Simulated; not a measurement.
# Co3TbGa2, PBE +U: a self-consistent calculation at fixed positions

Program: an electronic-structure code (development build), plane waves with its own PAW datasets. The cell is strained, with displaced atoms. It was generated, and needn't be a real material.

## Input

Lengths are in Å, energies in eV and positions fractional. Keys for the starting density, mixing and convergence are left out.

```yaml
crystal:
  lattice:
    - [4.354729, 7.42599, -0.075431]
    - [-4.487062, 7.502393, -0.050374]
    - [-0.011552, -0.033486, 4.025073]
  atoms:
    - { symbol: Co, position: [0.519955, 0.489186, 0.538775] }
    - { symbol: Co, position: [0.48812, 0.990464, 0.518493] }
    - { symbol: Co, position: [0.969233, 0.536971, 0.469251] }
    - { symbol: Tb, position: [0.009023, 0.993974, 0.038618] }
    - { symbol: Ga, position: [0.332478, 0.32762, 0.959694] }
    - { symbol: Ga, position: [0.686185, 0.692686, 0.007305] }
kpoints:
  mp_grid: { grid: [3, 3, 5], shift: [0.0, 0.5, 0.0] }
magnetization:
  spin_polarized: true
scf:
  occupations: { method: fermi_dirac }
hamiltonian:
  pseudopotentials: { kind: paw }
  xc: pbe
  hubbard:
    projectors: all-electron-ortho-atomic
    sites:
      - { species: Co, l: d, u_eff: 5.11 }
      - { species: Tb, l: f, u_eff: 5.61 }
basis:
  ecutwfc: 420
```

## Result

- Free energy: -32873.9096 eV per cell, -5478.9849 eV per atom (its zero depends on the PAW datasets)
- Energy extrapolated to zero smearing: -32873.8519 eV per cell
- Valence electrons: 96
- k-points at the start of the run: 23
- Spin: collinear
- Total spin moment of the cell: about 1.0 μB

Electrons near each atom are the smooth valence density's integral over a sphere (radii in Å: Co 1.39, Tb 1.40, Ga 1.40). The spheres may overlap, only waves up to 11 Å⁻¹ are summed, and the values aren't ionic charges. The spin moments are the program's own, from other spheres that don't overlap.

| Atom | Electrons | Spin moment, μB |
|---|---|---|
| Co 1 | 15.81 | 2.04 |
| Co 2 | 15.84 | 2.03 |
| Co 3 | 15.84 | 2.00 |
| Tb 4 | 16.72 | -5.08 |
| Ga 5 | 11.48 | -0.02 |
| Ga 6 | 11.55 | -0.02 |

Long-wave Fourier components of the smooth valence density, as its integral over the cell times exp(-iG·r), in electrons:

| h k l | d, Å | Re | Im |
|---|---|---|---|
| 0 1 0 | 7.666 | -8.58 | 4.88 |
| 1 0 0 | 7.548 | -9.96 | 3.57 |
| 1 1 0 | 7.463 | -14.2 | -0.91 |
| 1 -1 0 | 4.420 | 22.3 | -10.3 |
| 1 2 0 | 4.369 | 19.9 | -10.4 |
| 2 1 0 | 4.303 | 20.2 | -1.38 |
| 0 0 1 | 4.025 | -8.04 | 1.15 |
| 0 2 0 | 3.833 | 40.5 | 0.05 |
| 2 0 0 | 3.774 | 41.4 | 3.77 |
| 2 2 0 | 3.731 | 50.5 | 1.47 |
| 1 0 -1 | 3.571 | 14.9 | 8.41 |
| 0 1 -1 | 3.568 | 13.9 | 1.55 |
| 1 1 -1 | 3.567 | 15.9 | 2.82 |
| 0 1 1 | 3.558 | 20.8 | -4.97 |

This state isn't known to be the ground state. An open f shell has many self-consistent states, and a run often ends in a higher one.
